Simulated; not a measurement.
# O8K4As4, a composed functional: a self-consistent calculation at fixed positions

Program: an electronic-structure code (development build), plane waves with its own PAW datasets. The cell is a slab in vacuum. It was generated, and needn't be a real material.

## Input

Lengths are in Å, energies in eV and positions fractional. Keys for the starting density, mixing and convergence are left out.

```yaml
crystal:
  lattice:
    - [7.230804, 0.0, 0.0]
    - [-0.007481, -7.23592, 0.0]
    - [0.0, 0.0, 21.021592]
  atoms:
    - { symbol: O, position: [0.060473, 0.276209, 0.53427168] }
    - { symbol: O, position: [0.941053, 0.716791, 0.40434616] }
    - { symbol: O, position: [0.444353, 0.285341, 0.4065042] }
    - { symbol: O, position: [0.562432, 0.714233, 0.53355634] }
    - { symbol: K, position: [0.405403, 0.36662, 0.53308266] }
    - { symbol: K, position: [0.594178, 0.620651, 0.405757] }
    - { symbol: K, position: [0.092286, 0.36856, 0.40754054] }
    - { symbol: K, position: [0.903382, 0.633077, 0.53003255] }
    - { symbol: O, position: [0.754334, 0.266609, 0.47147388] }
    - { symbol: O, position: [0.250107, 0.736303, 0.59470947] }
    - { symbol: O, position: [0.25084, 0.742519, 0.47008107] }
    - { symbol: O, position: [0.753284, 0.26187, 0.59565384] }
    - { symbol: As, position: [0.86356, 0.143764, 0.53252842] }
    - { symbol: As, position: [0.129504, 0.865917, 0.40589466] }
    - { symbol: As, position: [0.632719, 0.139742, 0.40886903] }
    - { symbol: As, position: [0.37676, 0.862857, 0.52956427] }
kpoints:
  mp_grid: { grid: [3, 3, 1], shift: [0.5, 0.5, 0.0] }
magnetization:
  spin_polarized: false
scf:
  occupations: { method: fermi_dirac }
  lower_state_search: "off"
hamiltonian:
  pseudopotentials: { kind: paw }
  xc:
    exchange: { pbe: { weight: 1.0, kappa: 1.006, mu: 0.2005 } }
    correlation: lda
efield:
  axis: 3
  dipole_correction: true
  amplitude: -0.243
basis:
  ecutwfc: 420
```

## Result

- Free energy: -30357.5966 eV per cell, -1897.3498 eV per atom (its zero depends on the PAW datasets)
- Energy extrapolated to zero smearing: -30357.4241 eV per cell
- Valence electrons: 144
- k-points at the start of the run: 5
- Spin: not polarised

Electrons near each atom are the smooth valence density's integral over a sphere (radii in Å: O 0.95, K 1.40, As 1.40). The spheres may overlap, only waves up to 11 Å⁻¹ are summed, and the values aren't ionic charges.

| Atom | Electrons |
|---|---|
| O 1 | 5.72 |
| O 2 | 5.69 |
| O 3 | 5.71 |
| O 4 | 5.72 |
| K 5 | 7.86 |
| K 6 | 7.86 |
| K 7 | 7.85 |
| K 8 | 7.86 |
| O 9 | 5.84 |
| O 10 | 5.48 |
| O 11 | 5.80 |
| O 12 | 5.57 |
| As 13 | 15.58 |
| As 14 | 14.66 |
| As 15 | 14.73 |
| As 16 | 15.21 |

Long-wave Fourier components of the smooth valence density, as its integral over the cell times exp(-iG·r), in electrons:

| h k l | d, Å | Re | Im |
|---|---|---|---|
| 0 0 1 | 21.022 | -129 | -16.1 |
| 0 0 2 | 10.511 | 90.4 | 23.4 |
| 0 1 0 | 7.236 | 7.18 | -1.09 |
| 1 0 0 | 7.231 | -0.38 | 1.31 |
| 0 0 3 | 7.007 | -41.9 | -17.5 |
| 0 1 1 | 6.842 | -6.13 | -0.89 |
| 0 1 -1 | 6.842 | -6.95 | 3.04 |
| 1 0 1 | 6.838 | 0.30 | -1.55 |
| 1 0 -1 | 6.838 | 0.76 | -0.94 |
| 0 1 2 | 5.960 | 4.30 | 2.00 |
| 0 1 -2 | 5.960 | 5.42 | -3.89 |
| 1 0 2 | 5.957 | -0.51 | 1.49 |
| 1 0 -2 | 5.957 | -1.26 | 0.64 |
| 0 0 4 | 5.255 | -0.11 | -0.10 |

This state isn't known to be the ground state.
